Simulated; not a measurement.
# O6W2, r2SCAN: a self-consistent calculation at fixed positions

Program: an electronic-structure code (development build), plane waves with its own PAW datasets. The cell is strained, with displaced atoms. It was generated, and needn't be a real material.

## Input

Lengths are in Å, energies in eV and positions fractional. Keys for the starting density, mixing and convergence are left out.

```yaml
crystal:
  lattice:
    - [5.49278849, -0.05256797, 0.02893501]
    - [-0.05256797, 5.46969445, 0.01203285]
    - [0.01949651, 0.00810777, 3.71355324]
  atoms:
    - { symbol: O, position: [0.24700893, 0.23893654, 0.49951895] }
    - { symbol: O, position: [0.76690739, 0.76684913, 0.52165801] }
    - { symbol: W, position: [0.23483698, 0.23389739, 0.9195388] }
    - { symbol: W, position: [0.75975336, 0.74430866, 0.09732375] }
    - { symbol: O, position: [0.99730401, 0.00209363, 0.99284114] }
    - { symbol: O, position: [0.48832212, 0.00916333, 0.01127783] }
    - { symbol: O, position: [0.51324501, 0.51805304, 0.99489513] }
    - { symbol: O, position: [0.00542873, 0.49288555, 0.98519203] }
kpoints:
  mp_grid: { grid: [4, 4, 5], shift: [0.0, 0.5, 0.5] }
magnetization:
  spin_polarized: false
scf:
  occupations: { method: fermi_dirac, width: 0.0954 }
  lower_state_search: "off"
hamiltonian:
  pseudopotentials: { kind: paw }
  xc: r2scan
basis:
  ecutwfc: 500
```

## Result

- Free energy: -24206.2113 eV per cell, -3025.7764 eV per atom (its zero depends on the PAW datasets)
- Energy extrapolated to zero smearing: -24206.2113 eV per cell
- Valence electrons: 64
- k-points at the start of the run: 40
- Spin: not polarised

Electrons near each atom are the smooth valence density's integral over a sphere (radii in Å: O 0.95, W 1.40). The spheres may overlap, only waves up to 11 Å⁻¹ are summed, and the values aren't ionic charges.

| Atom | Electrons |
|---|---|
| O 1 | 6.15 |
| O 2 | 6.10 |
| W 3 | 14.25 |
| W 4 | 13.95 |
| O 5 | 5.89 |
| O 6 | 5.73 |
| O 7 | 5.74 |
| O 8 | 5.78 |

Long-wave Fourier components of the smooth valence density, as the integral over the cell of the density times exp(-iG·r), in electrons:

| h k l | d, Å | Re | Im |
|---|---|---|---|
| 1 0 0 | 5.492 | 2.36 | -0.06 |
| 0 1 0 | 5.469 | 1.70 | 0.01 |
| 1 -1 0 | 3.913 | 27.9 | -1.16 |
| 1 1 0 | 3.838 | -27.4 | -2.07 |
| 0 0 1 | 3.713 | 24.7 | 0.40 |
| 1 0 1 | 3.091 | 7.58 | 0.60 |
| 0 1 1 | 3.079 | 6.81 | -0.45 |
| 0 1 -1 | 3.066 | -7.41 | -0.23 |
| 1 0 -1 | 3.061 | -6.62 | -1.32 |
| 2 0 0 | 2.746 | -4.17 | 0.02 |
| 0 2 0 | 2.734 | -4.16 | -2.71 |
| 1 -1 1 | 2.699 | 1.93 | -0.10 |
| 1 -1 -1 | 2.688 | 2.72 | -0.53 |
| 1 1 1 | 2.683 | -1.68 | -2.14 |

This state isn't known to be the ground state.
